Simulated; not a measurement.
# CuF, a composed functional: a self-consistent calculation at fixed positions

Program: an electronic-structure code (development build), plane waves with its own PAW datasets. The cell matches entry 9008843 of the Crystallography Open Database, at 1.017 times its volume per atom.

## Input

Lengths are in Å, energies in eV and positions fractional. Keys for the starting density, mixing and convergence are left out.

```yaml
crystal:
  lattice:
    - [0.0, 2.13972591, 2.13972591]
    - [2.13972591, 0.0, 2.13972591]
    - [2.13972591, 2.13972591, 0.0]
  atoms:
    - { symbol: Cu, position: [0.0, 0.0, 0.0] }
    - { symbol: F, position: [0.25, 0.25, 0.25] }
kpoints:
  mp_grid: { grid: [7, 7, 7], shift: [0.0, 0.0, 0.0] }
magnetization:
  spin_polarized: false
scf:
  occupations: { method: fermi_dirac }
  lower_state_search: "off"
hamiltonian:
  pseudopotentials: { kind: paw }
  xc:
    exchange: { pbe: { weight: 1.0, kappa: 1.142, mu: 0.1246 } }
    correlation: pbe
basis:
  ecutwfc: 420
```

## Result

- Free energy: -7382.1536 eV per cell, -3691.0768 eV per atom (its zero depends on the PAW datasets)
- Energy extrapolated to zero smearing: -7382.1400 eV per cell
- Valence electrons: 26
- k-points at the start of the run: 20
- Spin: not polarised

Electrons near each atom are the smooth valence density's integral over a sphere (radii in Å: Cu 1.40, F 0.96). The spheres may overlap, only waves up to 11 Å⁻¹ are summed, and the values aren't ionic charges.

| Atom | Electrons |
|---|---|
| Cu 1 | 19.82 |
| F 2 | 6.87 |

Long-wave Fourier components of the smooth valence density, as its integral over the cell times exp(-iG·r), in electrons:

| h k l | d, Å | Re | Im |
|---|---|---|---|
| 0 0 1 | 2.471 | 13.2 | -4.75 |
| 0 1 0 | 2.471 | 13.2 | -4.75 |
| 1 0 0 | 2.471 | 13.2 | -4.75 |
| 1 1 1 | 2.471 | 13.2 | 4.75 |
| 0 1 1 | 2.140 | 7.83 | 0.00 |
| 1 0 1 | 2.140 | 7.83 | 0.00 |
| 1 1 0 | 2.140 | 7.83 | 0.00 |
| 0 1 -1 | 1.513 | 11.5 | 0.00 |
| 1 0 -1 | 1.513 | 11.5 | 0.00 |
| 1 1 2 | 1.513 | 11.5 | 0.00 |
| 1 2 1 | 1.513 | 11.5 | 0.00 |
| 1 -1 0 | 1.513 | 11.5 | 0.00 |
| 2 1 1 | 1.513 | 11.5 | 0.00 |
| 0 1 2 | 1.290 | 7.08 | 1.99 |

This state isn't known to be the ground state.
